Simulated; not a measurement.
# Hf2Cr4, HSE06: a self-consistent calculation at fixed positions

Program: an electronic-structure code (development build), plane waves with its own PAW datasets. The cell is a known structure type with other elements put in, at an estimated volume. It was generated, and needn't be a real material.

## Input

Lengths are in Å, energies in eV and positions fractional. Keys for the starting density, mixing and convergence are left out.

```yaml
crystal:
  lattice:
    - [0.0, 3.61314964, 3.61314964]
    - [3.61314964, 0.0, 3.61314964]
    - [3.61314964, 3.61314964, 0.0]
  atoms:
    - { symbol: Hf, position: [0.0, 0.0, 0.0] }
    - { symbol: Hf, position: [0.25, 0.25, 0.25] }
    - { symbol: Cr, position: [0.625, 0.625, 0.625], spin: 3.0 }
    - { symbol: Cr, position: [0.125, 0.625, 0.625], spin: 3.0 }
    - { symbol: Cr, position: [0.625, 0.625, 0.125], spin: 3.0 }
    - { symbol: Cr, position: [0.625, 0.125, 0.625], spin: 3.0 }
kpoints:
  mp_grid: { grid: [4, 4, 4], shift: [0, 0, 0] }
magnetization:
  spin_polarized: true
scf:
  occupations: { method: fermi_dirac }
hamiltonian:
  pseudopotentials: { kind: paw }
  xc: hse06
basis:
  ecutwfc: 420
```

## Result

- Free energy: -44948.2983 eV per cell, -7491.3831 eV per atom (its zero depends on the PAW datasets)
- Energy extrapolated to zero smearing: -44948.2354 eV per cell
- Valence electrons: 108
- k-points at the start of the run: 8
- Spin: collinear
- Total spin moment of the cell: about 0.0 μB

Electrons near each atom are the smooth valence density's integral over a sphere (radii in Å: Hf 1.40, Cr 1.40). The spheres may overlap, only waves up to 11 Å⁻¹ are summed, and the values aren't ionic charges. The spin moments are the program's own, from other spheres that don't overlap.

| Atom | Electrons | Spin moment, μB |
|---|---|---|
| Hf 1 | 24.01 | 0.00 |
| Hf 2 | 24.01 | 0.00 |
| Cr 3 | 13.64 | -3.09 |
| Cr 4 | 13.64 | -3.09 |
| Cr 5 | 13.64 | 3.09 |
| Cr 6 | 13.64 | 3.09 |

Long-wave Fourier components of the smooth valence density, as its integral over the cell times exp(-iG·r), in electrons:

| h k l | d, Å | Re | Im |
|---|---|---|---|
| 0 0 1 | 4.172 | 4.83 | -4.83 |
| 0 1 0 | 4.172 | 4.83 | -4.83 |
| 1 0 0 | 4.172 | 4.83 | -4.83 |
| 1 1 1 | 4.172 | 4.83 | 4.83 |
| 0 1 -1 | 2.555 | 30.7 | 0.00 |
| 1 0 -1 | 2.555 | 30.8 | 0.00 |
| 1 1 2 | 2.555 | 30.8 | 0.00 |
| 1 -1 0 | 2.555 | 30.8 | 0.00 |
| 1 2 1 | 2.555 | 30.8 | 0.00 |
| 2 1 1 | 2.555 | 30.7 | 0.00 |
| 0 1 2 | 2.179 | 23.5 | 23.5 |
| 0 2 1 | 2.179 | 23.5 | 23.5 |
| 1 0 2 | 2.179 | 23.5 | 23.5 |
| 1 1 -1 | 2.179 | 23.5 | -23.5 |

This state isn't known to be the ground state.
